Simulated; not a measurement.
# F6TlCs3O, a composed functional: a self-consistent calculation at fixed positions

Program: an electronic-structure code (development build), plane waves with its own PAW datasets. The cell is a crystal's, with a point defect. It was generated, and needn't be a real material.

## Input

Lengths are in Å, energies in eV and positions fractional. Keys for the starting density, mixing and convergence are left out.

```yaml
crystal:
  lattice:
    - [-0.00831, 6.965165, 0.027428]
    - [6.954152, -0.00831, 0.00933]
    - [3.466298, 3.458957, -4.917229]
  atoms:
    - { symbol: F, position: [0.002259, 0.298018, 0.989359] }
    - { symbol: F, position: [0.280568, 0.003081, 0.003606] }
    - { symbol: F, position: [0.995432, 0.708354, 0.018446] }
    - { symbol: F, position: [0.716599, 0.0034, 0.996359] }
    - { symbol: Tl, position: [0.980939, 0.001696, 0.009814] }
    - { symbol: F, position: [0.216544, 0.206357, 0.568845] }
    - { symbol: F, position: [0.793112, 0.790796, 0.414713] }
    - { symbol: Cs, position: [0.498134, 0.495612, 0.011116] }
    - { symbol: Cs, position: [0.736663, 0.242726, 0.508949] }
    - { symbol: Cs, position: [0.243332, 0.749961, 0.486811] }
    - { symbol: O, position: [0.85902, 0.712694, 0.008414] }
kpoints:
  mp_grid: { grid: [3, 3, 4], shift: [0.0, 0.5, 0.5] }
magnetization:
  spin_polarized: false
scf:
  occupations: { method: fermi_dirac }
  lower_state_search: "off"
hamiltonian:
  pseudopotentials: { kind: paw }
  xc: { exchange: { rpbe: 0.37, b88: 0.63 }, correlation: lda }
basis:
  ecutwfc: 420
```

## Result

- Free energy: -34311.1266 eV per cell, -3119.1933 eV per atom (its zero depends on the PAW datasets)
- Energy extrapolated to zero smearing: -34311.1264 eV per cell
- Valence electrons: 88
- k-points at the start of the run: 18
- Spin: not polarised

Electrons near each atom are the smooth valence density's integral over a sphere (radii in Å: F 0.96, Tl 1.40, Cs 1.40, O 0.95). The spheres may overlap, only waves up to 11 Å⁻¹ are summed, and the values aren't ionic charges.

| Atom | Electrons |
|---|---|
| F 1 | 6.77 |
| F 2 | 6.75 |
| F 3 | 8.23 |
| F 4 | 6.82 |
| Tl 5 | 12.04 |
| F 6 | 6.72 |
| F 7 | 6.76 |
| Cs 8 | 6.72 |
| Cs 9 | 6.73 |
| Cs 10 | 6.73 |
| O 11 | 7.57 |

Long-wave Fourier components of the smooth valence density, as its integral over the cell times exp(-iG·r), in electrons:

| h k l | d, Å | Re | Im |
|---|---|---|---|
| 1 0 0 | 5.712 | 20.9 | 5.54 |
| 0 1 0 | 5.692 | 16.3 | 4.76 |
| 0 1 1 | 5.678 | 17.4 | 4.87 |
| 1 0 1 | 5.670 | 20.6 | 5.04 |
| 0 0 1 | 4.936 | 23.8 | -2.30 |
| 1 -1 0 | 4.927 | 14.5 | -4.06 |
| 1 1 1 | 4.915 | 6.61 | 1.93 |
| 1 1 0 | 3.496 | -1.13 | 3.73 |
| 1 -1 -1 | 3.493 | 7.89 | -0.70 |
| 2 0 1 | 3.482 | 31.2 | 6.63 |
| 1 -1 1 | 3.481 | 5.17 | -3.30 |
| 0 2 1 | 3.477 | 28.7 | -1.09 |
| 1 1 2 | 3.470 | 0.32 | 1.83 |
| 1 0 -1 | 2.984 | 8.35 | 5.47 |

This state isn't known to be the ground state.
